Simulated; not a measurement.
# CoCl2, PBE: a self-consistent calculation at fixed positions

Program: an electronic-structure code (development build), plane waves with its own PAW datasets. The cell is a known structure type with other elements put in, then strained and with its atoms displaced. It was generated, and needn't be a real material.

## Input

Lengths are in Å, energies in eV and positions fractional. Keys for the starting density, mixing and convergence are left out.

```yaml
crystal:
  lattice:
    - [1.788194, 3.156016, 1.9e-05]
    - [-1.795703, 3.160352, -0.026461]
    - [0.046065, -2.130568, 6.001918]
  atoms:
    - { symbol: Co, position: [0.938965, 0.972639, 0.957926] }
    - { symbol: Cl, position: [0.110523, 0.337518, 0.763415] }
    - { symbol: Cl, position: [0.673772, 0.836225, 0.260362] }
kpoints:
  mp_grid: { grid: [6, 6, 3], shift: [0.0, 0.5, 0.0] }
magnetization:
  spin_polarized: false
scf:
  occupations: { method: cold, width: 0.0247 }
  lower_state_search: "off"
hamiltonian:
  pseudopotentials: { kind: paw }
  xc: pbe
basis:
  ecutwfc: 420
```

## Result

- Free energy: -7285.1942 eV per cell, -2428.3981 eV per atom (its zero depends on the PAW datasets)
- Energy extrapolated to zero smearing: -7285.1943 eV per cell
- Valence electrons: 31
- k-points at the start of the run: 54
- Spin: not polarised

Electrons near each atom are the smooth valence density's integral over a sphere (radii in Å: Co 1.39, Cl 1.28). The spheres may overlap, only waves up to 11 Å⁻¹ are summed, and the values aren't ionic charges.

| Atom | Electrons |
|---|---|
| Co 1 | 16.23 |
| Cl 2 | 6.24 |
| Cl 3 | 6.08 |

Long-wave Fourier components of the smooth valence density, as its integral over the cell times exp(-iG·r), in electrons:

| h k l | d, Å | Re | Im |
|---|---|---|---|
| 0 0 1 | 5.992 | 15.0 | 3.93 |
| 1 1 -1 | 3.115 | 10.7 | 3.34 |
| 1 0 0 | 3.073 | 12.8 | 5.61 |
| 0 1 0 | 3.065 | 12.4 | 2.23 |
| 0 0 2 | 2.996 | 3.93 | 7.42 |
| 1 1 0 | 2.972 | 3.89 | 5.73 |
| 0 1 -1 | 2.963 | 6.34 | 1.99 |
| 1 0 -1 | 2.934 | 7.51 | -3.07 |
| 1 1 -2 | 2.594 | 16.6 | 1.74 |
| 1 0 1 | 2.570 | 13.5 | 9.91 |
| 0 1 1 | 2.543 | 14.6 | 1.89 |
| 0 1 -2 | 2.376 | 10.2 | -3.76 |
| 1 1 1 | 2.363 | 8.16 | 8.07 |
| 1 0 -2 | 2.344 | 10.0 | -2.41 |

This state isn't known to be the ground state.
